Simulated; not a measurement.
# TaS2H, PBE with spin-orbit coupling: a self-consistent calculation at fixed positions

Program: an electronic-structure code (development build), plane waves with its own PAW datasets. The cell is a crystal's, with a point defect. It was generated, and needn't be a real material.

## Input

Lengths are in Å, energies in eV and positions fractional. Keys for the starting density, mixing and convergence are left out.

```yaml
crystal:
  lattice:
    - [3.41394, 0.006267, -0.000333]
    - [-1.701543, 2.952766, -0.001138]
    - [-0.000582, -0.002636, 5.990111]
  atoms:
    - { symbol: Ta, position: [0.074817, 0.104278, 0.988712] }
    - { symbol: S, position: [0.334953, 0.699139, 0.20012] }
    - { symbol: S, position: [0.688269, 0.364365, 0.760894] }
    - { symbol: H, position: [0.039096, 0.166123, 0.552709] }
kpoints:
  mp_grid: { grid: [6, 6, 3], shift: [0.5, 0.0, 0.5] }
magnetization:
  noncollinear: true
  spin_orbit: true
scf:
  occupations: { method: fermi_dirac, width: 0.051 }
hamiltonian:
  pseudopotentials: { kind: paw_fr }
  xc: pbe
basis:
  ecutwfc: 420
```

## Result

- Free energy: -11774.4901 eV per cell, -2943.6225 eV per atom (its zero depends on the PAW datasets)
- Energy extrapolated to zero smearing: -11774.4833 eV per cell
- Valence electrons: 26
- k-points at the start of the run: 54
- Spin: spinor wavefunctions, with every site's spin moment under 0.01 μB

Electrons near each atom are the smooth valence density's integral over a sphere (radii in Å: Ta 1.40, S 1.32, H 0.66). The spheres may overlap, only waves up to 11 Å⁻¹ are summed, and the values aren't ionic charges.

| Atom | Electrons |
|---|---|
| Ta 1 | 11.76 |
| S 2 | 5.76 |
| S 3 | 5.65 |
| H 4 | 0.48 |

Long-wave Fourier components of the smooth valence density, as its integral over the cell times exp(-iG·r), in electrons:

| h k l | d, Å | Re | Im |
|---|---|---|---|
| 0 0 1 | 5.990 | 11.6 | 1.26 |
| 0 0 2 | 2.995 | 2.33 | -0.60 |
| 1 0 0 | 2.961 | 4.04 | -2.95 |
| 0 1 0 | 2.956 | 2.86 | -3.94 |
| 1 -1 0 | 2.952 | 3.91 | 1.26 |
| 1 0 -1 | 2.655 | 7.46 | -3.62 |
| 1 0 1 | 2.654 | 0.68 | -2.15 |
| 0 1 -1 | 2.652 | 0.00 | -2.18 |
| 0 1 1 | 2.650 | 7.61 | -2.83 |
| 1 -1 1 | 2.648 | 7.72 | 1.92 |
| 1 -1 -1 | 2.647 | 1.48 | 0.15 |
| 1 0 -2 | 2.106 | 5.07 | -2.49 |
| 1 0 2 | 2.105 | 3.87 | -1.57 |
| 0 1 -2 | 2.105 | 3.14 | -3.00 |

A later search on this cell and these settings reached a state 4.5 meV per atom lower, so the state above isn't the ground state.
